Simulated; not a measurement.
# Sm4Zn2, r2SCAN: a self-consistent calculation at fixed positions

Program: an electronic-structure code (development build), plane waves with its own PAW datasets. The cell is a known structure type with other elements put in, at an estimated volume. It was generated, and needn't be a real material.

## Input

Lengths are in Å, energies in eV and positions fractional. Keys for the starting density, mixing and convergence are left out.

```yaml
crystal:
  lattice:
    - [5.19103, 0.0, 0.0]
    - [-2.595515, 4.495565, 0.0]
    - [0.0, 0.0, 6.467357]
  atoms:
    - { symbol: Sm, position: [0.3333, 0.6667, 0.75] }
    - { symbol: Sm, position: [0.6666, 0.3333, 0.25] }
    - { symbol: Zn, position: [0.3333, 0.6667, 0.25] }
    - { symbol: Zn, position: [0.6666, 0.3333, 0.75] }
    - { symbol: Sm, position: [0.0, 0.0, 0.0] }
    - { symbol: Sm, position: [0.0, 0.0, 0.5] }
kpoints:
  mp_grid: { grid: [4, 4, 3], shift: [0.0, 0.0, 0.5] }
magnetization:
  spin_polarized: false
scf:
  occupations: { method: fermi_dirac }
  lower_state_search: standard
hamiltonian:
  pseudopotentials: { kind: paw }
  xc: r2scan
basis:
  ecutwfc: 500
```

## Result

- Free energy: -39664.6844 eV per cell, -6610.7807 eV per atom (its zero depends on the PAW datasets)
- Energy extrapolated to zero smearing: -39664.3923 eV per cell
- Valence electrons: 88
- k-points at the start of the run: 26 (the crystal's symmetry wasn't imposed)
- Spin: not polarised

Electrons near each atom are the smooth valence density's integral over a sphere (radii in Å: Sm 1.40, Zn 1.40). The spheres may overlap, only waves up to 11 Å⁻¹ are summed, and the values aren't ionic charges.

| Atom | Electrons |
|---|---|
| Sm 1 | 13.77 |
| Sm 2 | 13.77 |
| Zn 3 | 11.31 |
| Zn 4 | 11.31 |
| Sm 5 | 13.77 |
| Sm 6 | 13.77 |

Long-wave Fourier components of the smooth valence density, as its integral over the cell times exp(-iG·r), in electrons:

| h k l | d, Å | Re | Im |
|---|---|---|---|
| 0 1 0 | 4.496 | 1.59 | 0.00 |
| 1 0 0 | 4.496 | 1.58 | -0.01 |
| 1 -1 0 | 4.496 | 1.58 | -0.01 |
| 0 1 1 | 3.691 | -1.52 | -0.02 |
| 0 1 -1 | 3.691 | 1.52 | -0.02 |
| 1 0 1 | 3.691 | 1.52 | 0.02 |
| 1 0 -1 | 3.691 | -1.52 | 0.02 |
| 1 -1 1 | 3.691 | -1.52 | -0.02 |
| 1 -1 -1 | 3.691 | 1.52 | -0.02 |
| 0 0 2 | 3.234 | -17.8 | -0.01 |
| 0 1 2 | 2.625 | 30.2 | 0.02 |
| 0 1 -2 | 2.625 | 30.2 | -0.02 |
| 1 0 2 | 2.625 | 30.2 | 0.02 |
| 1 0 -2 | 2.625 | 30.2 | -0.01 |

This state isn't known to be the ground state.
